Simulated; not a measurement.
# BeCo, r2SCAN with spin-orbit coupling: a self-consistent calculation at fixed positions

Program: an electronic-structure code (development build), plane waves with its own PAW datasets. The cell is strained, with displaced atoms. It was generated, and needn't be a real material.

## Input

Lengths are in Å, energies in eV and positions fractional. Keys for the starting density, mixing and convergence are left out.

```yaml
crystal:
  lattice:
    - [2.564185, -0.020768, -0.002333]
    - [-0.020768, 2.521481, 0.033899]
    - [-0.002333, 0.033899, 2.600374]
  atoms:
    - { symbol: Be, position: [0.92009, 0.964634, 0.928798] }
    - { symbol: Co, position: [0.470435, 0.46914, 0.622997], spin: 3, spin_axis: [-0.0009, 0.01304, 0.99991] }
kpoints:
  mp_grid: { grid: [7, 7, 7], shift: [0.5, 0.5, 0.5] }
magnetization:
  noncollinear: true
  spin_orbit: true
scf:
  occupations: { method: fermi_dirac }
hamiltonian:
  pseudopotentials: { kind: paw_fr }
  xc: r2scan
basis:
  ecutwfc: 500
```

## Result

- Free energy: -5222.6908 eV per cell, -2611.3454 eV per atom (its zero depends on the PAW datasets)
- Energy extrapolated to zero smearing: -5222.6628 eV per cell
- Valence electrons: 19
- k-points at the start of the run: 343
- Spin: spinor wavefunctions
- Total spin moment of the cell: about (0.0, 0.0, 0.5) μB

Electrons near each atom are the smooth valence density's integral over a sphere (radii in Å: Be 1.31, Co 1.39). The spheres may overlap, only waves up to 11 Å⁻¹ are summed, and the values aren't ionic charges. The spin moments are the program's own, under a smooth weight round each atom that overlaps its neighbours', so an atom can show some of a neighbour's spin and they needn't add up to the total.

| Atom | Electrons | Spin moment (x, y, z), μB |
|---|---|---|
| Be 1 | 3.49 | 0.00, 0.00, 0.04 |
| Co 2 | 17.50 | 0.00, 0.01, 0.51 |

Long-wave Fourier components of the smooth valence density, as its integral over the cell times exp(-iG·r), in electrons:

| h k l | d, Å | Re | Im |
|---|---|---|---|
| 0 0 1 | 2.600 | -7.94 | 8.43 |
| 1 0 0 | 2.564 | -11.0 | -1.90 |
| 0 1 0 | 2.521 | -10.8 | -2.12 |
| 0 1 1 | 1.834 | 7.36 | -4.81 |
| 1 0 -1 | 1.827 | 5.06 | 7.19 |
| 1 0 1 | 1.824 | 7.24 | -4.84 |
| 1 -1 0 | 1.812 | 8.67 | -0.07 |
| 0 1 -1 | 1.786 | 4.85 | 7.05 |
| 1 1 0 | 1.783 | 7.90 | 3.14 |
| 1 -1 -1 | 1.501 | -5.21 | -4.91 |
| 1 1 1 | 1.483 | -6.51 | 2.58 |
| 1 -1 1 | 1.473 | -5.01 | 4.82 |
| 1 1 -1 | 1.458 | -2.87 | -6.28 |
| 0 0 2 | 1.300 | 0.07 | -5.84 |

This state isn't known to be the ground state.
